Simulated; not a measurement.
# CNH5, r2SCAN: a self-consistent calculation at fixed positions

Program: an electronic-structure code (development build), plane waves with its own PAW datasets. The system is an isolated atom, molecule or cluster in a periodic box.

## Input

Lengths are in Å, energies in eV and positions fractional. Keys for the starting density, mixing and convergence are left out.

```yaml
crystal:
  lattice:
    - [10.020948, 0.0, 0.0]
    - [0.0, 8.87393, 0.0]
    - [0.0, 0.0, 9.936671]
  atoms:
    - { symbol: C, position: [0.56282586, 0.502087417, 0.539587632] }
    - { symbol: "N", position: [0.462992493, 0.440924412, 0.444970616] }
    - { symbol: H, position: [0.621540325, 0.580724134, 0.494200695] }
    - { symbol: H, position: [0.628715289, 0.419275866, 0.575702798] }
    - { symbol: H, position: [0.514282413, 0.532737439, 0.625566253] }
    - { symbol: H, position: [0.371284711, 0.428514818, 0.490464088] }
    - { symbol: H, position: [0.448089413, 0.531677182, 0.374433747] }
kpoints:
  mp_grid: { grid: [1, 1, 1], shift: [0.0, 0.0, 0.0] }
magnetization:
  spin_polarized: false
scf:
  occupations: { method: fixed }
  lower_state_search: "off"
hamiltonian:
  pseudopotentials: { kind: paw }
  xc: r2scan
basis:
  ecutwfc: 500
```

## Result

- Free energy: -716.7734 eV per cell, -102.3962 eV per atom (its zero depends on the PAW datasets)
- Valence electrons: 14
- k-points at the start of the run: 1
- Spin: not polarised

Electrons near each atom are the smooth valence density's integral over a sphere (radii in Å: C 1.06, N 1.02, H 0.66). The spheres may overlap, only waves up to 11 Å⁻¹ are summed, and the values aren't ionic charges.

| Atom | Electrons |
|---|---|
| C 1 | 4.89 |
| N 2 | 5.39 |
| H 3 | 0.98 |
| H 4 | 0.94 |
| H 5 | 0.99 |
| H 6 | 0.95 |
| H 7 | 0.87 |

Long-wave Fourier components of the smooth valence density, as its integral over the cell times exp(-iG·r), in electrons:

| h k l | d, Å | Re | Im |
|---|---|---|---|
| 1 0 0 | 10.021 | -12.2 | 0.85 |
| 0 0 1 | 9.937 | -12.3 | -0.42 |
| 0 1 0 | 8.874 | -12.5 | -1.86 |
| 1 0 1 | 7.056 | 9.39 | -0.29 |
| 1 0 -1 | 7.056 | 12.0 | -1.31 |
| 1 1 0 | 6.644 | 10.3 | 0.86 |
| 1 -1 0 | 6.644 | 11.5 | -2.42 |
| 0 1 1 | 6.619 | 10.5 | 2.00 |
| 0 1 -1 | 6.619 | 11.6 | 1.39 |
| 1 1 1 | 5.523 | -7.25 | -0.90 |
| 1 1 -1 | 5.523 | -10.7 | -0.63 |
| 1 -1 1 | 5.523 | -9.59 | 1.62 |
| 1 -1 -1 | 5.523 | -10.8 | 2.88 |
| 2 0 0 | 5.011 | 7.84 | -0.96 |

This state isn't known to be the ground state.
